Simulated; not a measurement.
# CsMnMo2N8, r2SCAN: a self-consistent calculation at fixed positions

Program: an electronic-structure code (development build), plane waves with its own PAW datasets. The cell is a known structure type with other elements put in, at an estimated volume. It was generated, and needn't be a real material.

## Input

Lengths are in Å, energies in eV and positions fractional. Keys for the starting density, mixing and convergence are left out.

```yaml
crystal:
  lattice:
    - [5.66934395, 0.0, 0.0]
    - [-2.83467248, 4.90979955, 0.0]
    - [0.0, 0.0, 8.20834481]
  atoms:
    - { symbol: Cs, position: [0.0, 0.0, 0.0] }
    - { symbol: Mn, position: [0.0, 0.0, 0.5] }
    - { symbol: Mo, position: [0.33333, 0.66667, 0.70401] }
    - { symbol: Mo, position: [0.66667, 0.33333, 0.29599] }
    - { symbol: "N", position: [0.33333, 0.66667, 0.9182] }
    - { symbol: "N", position: [0.66667, 0.33333, 0.0818] }
    - { symbol: "N", position: [0.1585, 0.317, 0.6377] }
    - { symbol: "N", position: [0.683, 0.8415, 0.6377] }
    - { symbol: "N", position: [0.1585, 0.8415, 0.6377] }
    - { symbol: "N", position: [0.317, 0.1585, 0.3623] }
    - { symbol: "N", position: [0.8415, 0.683, 0.3623] }
    - { symbol: "N", position: [0.8415, 0.1585, 0.3623] }
kpoints:
  mp_grid: { grid: [4, 4, 3], shift: [0.0, 0.0, 0.0] }
magnetization:
  spin_polarized: false
scf:
  occupations: { method: fermi_dirac, width: 0.0267 }
  lower_state_search: "off"
hamiltonian:
  pseudopotentials: { kind: paw }
  xc: r2scan
basis:
  ecutwfc: 500
```

## Result

- Free energy: -22593.6507 eV per cell, -1882.8042 eV per atom (its zero depends on the PAW datasets)
- Energy extrapolated to zero smearing: -22593.6390 eV per cell
- Valence electrons: 92
- k-points at the start of the run: 9
- Spin: not polarised

Electrons near each atom are the smooth valence density's integral over a sphere (radii in Å: Cs 1.40, Mn 1.40, Mo 1.40, N 1.02). The spheres may overlap, only waves up to 11 Å⁻¹ are summed, and the values aren't ionic charges.

| Atom | Electrons |
|---|---|
| Cs 1 | 6.69 |
| Mn 2 | 15.80 |
| Mo 3 | 14.39 |
| Mo 4 | 14.39 |
| N 5 | 4.74 |
| N 6 | 4.74 |
| N 7 | 4.83 |
| N 8 | 4.83 |
| N 9 | 4.83 |
| N 10 | 4.83 |
| N 11 | 4.83 |
| N 12 | 4.83 |

Long-wave Fourier components of the smooth valence density, as its integral over the cell times exp(-iG·r), in electrons:

| h k l | d, Å | Re | Im |
|---|---|---|---|
| 0 0 1 | 8.208 | -23.9 | 0.00 |
| 0 1 0 | 4.910 | 9.13 | 0.00 |
| 1 0 0 | 4.910 | 9.13 | 0.00 |
| 1 -1 0 | 4.910 | 9.13 | 0.00 |
| 0 1 1 | 4.214 | -36.2 | 0.00 |
| 0 1 -1 | 4.214 | 13.3 | 0.00 |
| 1 0 1 | 4.214 | 13.3 | 0.00 |
| 1 0 -1 | 4.214 | -36.2 | 0.00 |
| 1 -1 1 | 4.214 | -36.2 | 0.00 |
| 1 -1 -1 | 4.214 | 13.3 | 0.00 |
| 0 0 2 | 4.104 | 0.77 | 0.00 |
| 0 1 2 | 3.149 | 25.5 | 0.00 |
| 0 1 -2 | 3.149 | 10.2 | 0.00 |
| 1 0 2 | 3.149 | 10.2 | 0.00 |

This state isn't known to be the ground state.
